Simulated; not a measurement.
# C2O6Li4, r2SCAN: a self-consistent calculation at fixed positions

Program: an electronic-structure code (development build), plane waves with its own PAW datasets. The cell matches entry 1531432 of the Crystallography Open Database, at 1.011 times its volume per atom.

## Input

Lengths are in Å, energies in eV and positions fractional. Keys for the starting density, mixing and convergence are left out.

```yaml
crystal:
  lattice:
    - [2.236561, 3.873835, 0.0]
    - [-2.236561, 3.873835, 0.0]
    - [0.0, 0.0, 5.144171]
  atoms:
    - { symbol: C, position: [0.0, 0.0, 0.25] }
    - { symbol: C, position: [0.0, 0.0, 0.75] }
    - { symbol: O, position: [0.2911, 0.7089, 0.25] }
    - { symbol: O, position: [0.2911, 0.0, 0.75] }
    - { symbol: O, position: [0.0, 0.2911, 0.25] }
    - { symbol: O, position: [0.7089, 0.2911, 0.75] }
    - { symbol: O, position: [0.7089, 0.0, 0.25] }
    - { symbol: O, position: [0.0, 0.7089, 0.75] }
    - { symbol: Li, position: [0.3333, 0.3334, 0.0] }
    - { symbol: Li, position: [0.6666, 0.6667, 0.5] }
    - { symbol: Li, position: [0.6667, 0.6666, 0.0] }
    - { symbol: Li, position: [0.3334, 0.3333, 0.5] }
kpoints:
  mp_grid: { grid: [5, 5, 4], shift: [0.0, 0.0, 0.5] }
magnetization:
  spin_polarized: false
scf:
  occupations: { method: fermi_dirac }
  lower_state_search: "off"
hamiltonian:
  pseudopotentials: { kind: paw }
  xc: r2scan
basis:
  ecutwfc: 500
```

## Result

- Free energy: -4743.2619 eV per cell, -395.2718 eV per atom (its zero depends on the PAW datasets)
- Energy extrapolated to zero smearing: -4743.2619 eV per cell
- Valence electrons: 56
- k-points at the start of the run: 30
- Spin: not polarised

Electrons near each atom are the smooth valence density's integral over a sphere (radii in Å: C 1.06, O 0.95, Li 1.40). The spheres may overlap, only waves up to 11 Å⁻¹ are summed, and the values aren't ionic charges.

| Atom | Electrons |
|---|---|
| C 1 | 5.79 |
| C 2 | 5.79 |
| O 3 | 6.02 |
| O 4 | 6.02 |
| O 5 | 6.02 |
| O 6 | 6.02 |
| O 7 | 6.02 |
| O 8 | 6.02 |
| Li 9 | 3.65 |
| Li 10 | 3.65 |
| Li 11 | 3.65 |
| Li 12 | 3.65 |

Long-wave Fourier components of the smooth valence density, as its integral over the cell times exp(-iG·r), in electrons:

| h k l | d, Å | Re | Im |
|---|---|---|---|
| 0 1 0 | 3.874 | 5.66 | 0.00 |
| 1 0 0 | 3.874 | 5.66 | 0.00 |
| 1 1 0 | 3.874 | 5.66 | 0.00 |
| 0 0 2 | 2.572 | -20.8 | 0.00 |
| 1 -1 0 | 2.237 | -0.70 | 0.00 |
| 1 2 0 | 2.237 | -0.70 | 0.00 |
| 2 1 0 | 2.237 | -0.70 | 0.00 |
| 0 1 2 | 2.143 | -8.83 | 0.00 |
| 0 1 -2 | 2.143 | -8.83 | 0.00 |
| 1 0 2 | 2.143 | -8.83 | 0.00 |
| 1 0 -2 | 2.143 | -8.83 | 0.00 |
| 1 1 2 | 2.143 | -8.82 | 0.00 |
| 1 1 -2 | 2.143 | -8.82 | 0.00 |
| 1 -1 1 | 2.051 | 15.4 | 0.00 |

This state isn't known to be the ground state.
